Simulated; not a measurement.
# Sn2As2I2, PBE: a self-consistent calculation at fixed positions

Program: an electronic-structure code (development build), plane waves with its own PAW datasets. The cell is a known structure type with other elements put in, then strained and with its atoms displaced. It was generated, and needn't be a real material.

## Input

Lengths are in Å, energies in eV and positions fractional. Keys for the starting density, mixing and convergence are left out.

```yaml
crystal:
  lattice:
    - [2.064956, 3.688267, -0.131117]
    - [-2.175713, 3.752213, -0.002276]
    - [-0.377568, -0.225693, 12.847222]
  atoms:
    - { symbol: Sn, position: [0.956535, 0.990109, 0.368599] }
    - { symbol: Sn, position: [0.121384, 0.864603, 0.852447] }
    - { symbol: As, position: [0.311081, 0.354008, 0.480522] }
    - { symbol: As, position: [0.686413, 0.634727, 0.964794] }
    - { symbol: I, position: [0.722243, 0.542758, 0.670938] }
    - { symbol: I, position: [0.365362, 0.293647, 0.145911] }
kpoints:
  mp_grid: { grid: [5, 5, 2], shift: [0.0, 0.5, 0.5] }
magnetization:
  spin_polarized: false
scf:
  occupations: { method: fermi_dirac }
  lower_state_search: "off"
hamiltonian:
  pseudopotentials: { kind: paw }
  xc: pbe
basis:
  ecutwfc: 420
```

## Result

- Free energy: -36785.4507 eV per cell, -6130.9085 eV per atom (its zero depends on the PAW datasets)
- Energy extrapolated to zero smearing: -36785.3773 eV per cell
- Valence electrons: 92
- k-points at the start of the run: 25
- Spin: not polarised

Electrons near each atom are the smooth valence density's integral over a sphere (radii in Å: Sn 1.40, As 1.40, I 1.40). The spheres may overlap, only waves up to 11 Å⁻¹ are summed, and the values aren't ionic charges.

| Atom | Electrons |
|---|---|
| Sn 1 | 12.04 |
| Sn 2 | 12.14 |
| As 3 | 13.78 |
| As 4 | 13.84 |
| I 5 | 15.00 |
| I 6 | 14.97 |

Long-wave Fourier components of the smooth valence density, as its integral over the cell times exp(-iG·r), in electrons:

| h k l | d, Å | Re | Im |
|---|---|---|---|
| 0 0 1 | 12.823 | 0.88 | 3.67 |
| 0 0 2 | 6.412 | 8.97 | 5.70 |
| 0 0 3 | 4.274 | -2.43 | -5.57 |
| 0 1 0 | 3.730 | -13.3 | -1.09 |
| 1 1 0 | 3.717 | 0.25 | 1.67 |
| 1 0 0 | 3.630 | -2.56 | -1.23 |
| 0 1 1 | 3.615 | -19.4 | 2.41 |
| 1 1 -1 | 3.606 | -25.7 | -14.1 |
| 1 0 -1 | 3.558 | 7.63 | 1.32 |
| 0 1 -1 | 3.548 | 19.8 | 22.3 |
| 1 1 1 | 3.535 | 19.9 | -4.85 |
| 1 0 1 | 3.430 | -18.8 | 6.60 |
| 0 1 2 | 3.274 | -24.1 | 19.4 |
| 1 1 -2 | 3.268 | -8.36 | -16.4 |

This state isn't known to be the ground state.
